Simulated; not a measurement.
# PdI2Cs2Br4, PBE +U: a self-consistent calculation at fixed positions

Program: an electronic-structure code (development build), plane waves with its own PAW datasets. The cell is strained, with displaced atoms. It was generated, and needn't be a real material.

## Input

Lengths are in Å, energies in eV and positions fractional. Keys for the starting density, mixing and convergence are left out.

```yaml
crystal:
  lattice:
    - [-4.20811, 4.273892, 4.636023]
    - [4.158724, -4.231001, 4.549797]
    - [4.262769, 4.285661, -4.595944]
  atoms:
    - { symbol: Pd, position: [0.014112, 0.998628, 0.008526], spin: 1.0 }
    - { symbol: I, position: [0.364965, 0.305675, 0.009792] }
    - { symbol: I, position: [0.66815, 0.691396, 0.020281] }
    - { symbol: Cs, position: [0.762959, 0.252694, 0.487699] }
    - { symbol: Cs, position: [0.262249, 0.737036, 0.479166] }
    - { symbol: Br, position: [0.216667, 0.204918, 0.417025] }
    - { symbol: Br, position: [0.177375, 0.780222, 0.970868] }
    - { symbol: Br, position: [0.795156, 0.79232, 0.589984] }
    - { symbol: Br, position: [0.801098, 0.232718, 0.99597] }
kpoints:
  mp_grid: { grid: [3, 3, 3], shift: [0.5, 0.5, 0.0] }
magnetization:
  spin_polarized: true
  magnetic_field: 7.18
scf:
  occupations: { method: fermi_dirac, width: 0.0524 }
hamiltonian:
  pseudopotentials: { kind: paw }
  xc: pbe
  hubbard:
    projectors: all-electron-ortho-atomic
    sites: [{ species: Pd, l: d, u: 4.44, j: 0.58 }]
total_charge: -1
basis:
  ecutwfc: 420
```

## Result

- Free energy: -44474.7240 eV per cell, -4941.6360 eV per atom (its zero depends on the PAW datasets)
- Energy extrapolated to zero smearing: -44474.7117 eV per cell
- Valence electrons: 99
- k-points at the start of the run: 14
- Spin: collinear
- Total spin moment of the cell: about 0.3 μB

Electrons near each atom are the smooth valence density's integral over a sphere (radii in Å: Pd 1.40, I 1.40, Cs 1.40, Br 1.40). The spheres may overlap, only waves up to 11 Å⁻¹ are summed, and the values aren't ionic charges. The spin moments are the program's own, from other spheres that don't overlap.

| Atom | Electrons | Spin moment, μB |
|---|---|---|
| Pd 1 | 17.41 | 0.20 |
| I 2 | 15.07 | 0.00 |
| I 3 | 15.06 | 0.00 |
| Cs 4 | 6.70 | 0.00 |
| Cs 5 | 6.69 | 0.00 |
| Br 6 | 6.13 | 0.02 |
| Br 7 | 6.24 | 0.01 |
| Br 8 | 6.10 | 0.02 |
| Br 9 | 6.07 | 0.01 |

Eigenvalues of the Hubbard occupation matrices (spin up; spin down):

- Pd 1 4d: 0.79 0.90 0.99 0.99 1.00; 0.60 0.89 0.99 0.99 1.00

Long-wave Fourier components of the smooth valence density, as its integral over the cell times exp(-iG·r), in electrons:

| h k l | d, Å | Re | Im |
|---|---|---|---|
| 1 0 0 | 6.291 | 6.12 | 0.60 |
| 1 0 -1 | 6.241 | 5.28 | -0.60 |
| 0 1 -1 | 6.232 | 10.7 | -0.51 |
| 0 1 0 | 6.173 | 9.80 | -0.05 |
| 0 0 1 | 6.042 | 33.9 | -3.60 |
| 1 -1 0 | 5.964 | 32.9 | -4.86 |
| 1 1 -1 | 4.593 | 9.01 | 0.43 |
| 1 -1 1 | 4.279 | 33.3 | -8.39 |
| 1 -1 -1 | 4.210 | 32.4 | -2.99 |
| 2 0 -1 | 3.664 | 16.0 | -3.59 |
| 1 1 -2 | 3.658 | 10.4 | -4.36 |
| 1 1 0 | 3.654 | 9.08 | 0.18 |
| 0 2 -1 | 3.614 | 4.82 | 0.29 |
| 1 0 1 | 3.543 | -1.80 | 1.52 |

This state isn't known to be the ground state.
